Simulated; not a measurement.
# C2ONH5, PBE: a self-consistent calculation at fixed positions

Program: an electronic-structure code (development build), plane waves with its own PAW datasets. The system is an isolated atom, molecule or cluster in a periodic box.

## Input

Lengths are in Å, energies in eV and positions fractional. Keys for the starting density, mixing and convergence are left out.

```yaml
crystal:
  lattice:
    - [11.918612, 0.0, 0.0]
    - [0.0, 10.804547, 0.0]
    - [0.0, 0.0, 11.28662]
  atoms:
    - { symbol: C, position: [0.42899479, 0.477047362, 0.47557821] }
    - { symbol: O, position: [0.45319824, 0.53564073, 0.364949098] }
    - { symbol: "N", position: [0.495825646, 0.536867107, 0.568503109] }
    - { symbol: C, position: [0.605072237, 0.528156566, 0.568231383] }
    - { symbol: H, position: [0.454179195, 0.381232239, 0.469163795] }
    - { symbol: H, position: [0.345597435, 0.48393066, 0.496271958] }
    - { symbol: H, position: [0.418654031, 0.618767761, 0.371824099] }
    - { symbol: H, position: [0.644205882, 0.475258827, 0.498534663] }
    - { symbol: H, position: [0.654402565, 0.572734831, 0.635050902] }
kpoints:
  mp_grid: { grid: [1, 1, 1], shift: [0.0, 0.0, 0.0] }
magnetization:
  spin_polarized: false
scf:
  occupations: { method: fixed }
  lower_state_search: "off"
hamiltonian:
  pseudopotentials: { kind: paw }
  xc: pbe
basis:
  ecutwfc: 420
```

## Result

- Free energy: -1531.4945 eV per cell, -170.1661 eV per atom (its zero depends on the PAW datasets)
- Valence electrons: 24
- k-points at the start of the run: 1
- Spin: not polarised

Electrons near each atom are the smooth valence density's integral over a sphere (radii in Å: C 1.06, O 0.95, N 1.02, H 0.66). The spheres may overlap, only waves up to 11 Å⁻¹ are summed, and the values aren't ionic charges.

| Atom | Electrons |
|---|---|
| C 1 | 4.92 |
| O 2 | 5.93 |
| N 3 | 5.33 |
| C 4 | 4.70 |
| H 5 | 0.90 |
| H 6 | 0.98 |
| H 7 | 1.00 |
| H 8 | 0.89 |
| H 9 | 0.89 |

Long-wave Fourier components of the smooth valence density, as its integral over the cell times exp(-iG·r), in electrons:

| h k l | d, Å | Re | Im |
|---|---|---|---|
| 1 0 0 | 11.919 | -20.6 | -1.14 |
| 0 0 1 | 11.287 | -19.6 | -1.53 |
| 0 1 0 | 10.805 | -22.2 | 2.72 |
| 1 0 1 | 8.195 | 13.5 | 2.59 |
| 1 0 -1 | 8.195 | 20.0 | -0.98 |
| 1 1 0 | 8.005 | 18.6 | -1.39 |
| 1 -1 0 | 8.005 | 19.5 | 3.42 |
| 0 1 1 | 7.805 | 18.3 | -0.37 |
| 0 1 -1 | 7.805 | 18.1 | -3.16 |
| 1 1 1 | 6.529 | -12.2 | -1.46 |
| 1 1 -1 | 6.529 | -17.8 | 3.21 |
| 1 -1 1 | 6.529 | -12.8 | -3.20 |
| 1 -1 -1 | 6.529 | -19.1 | -1.37 |
| 2 0 0 | 5.959 | 12.7 | 3.02 |

This state isn't known to be the ground state.
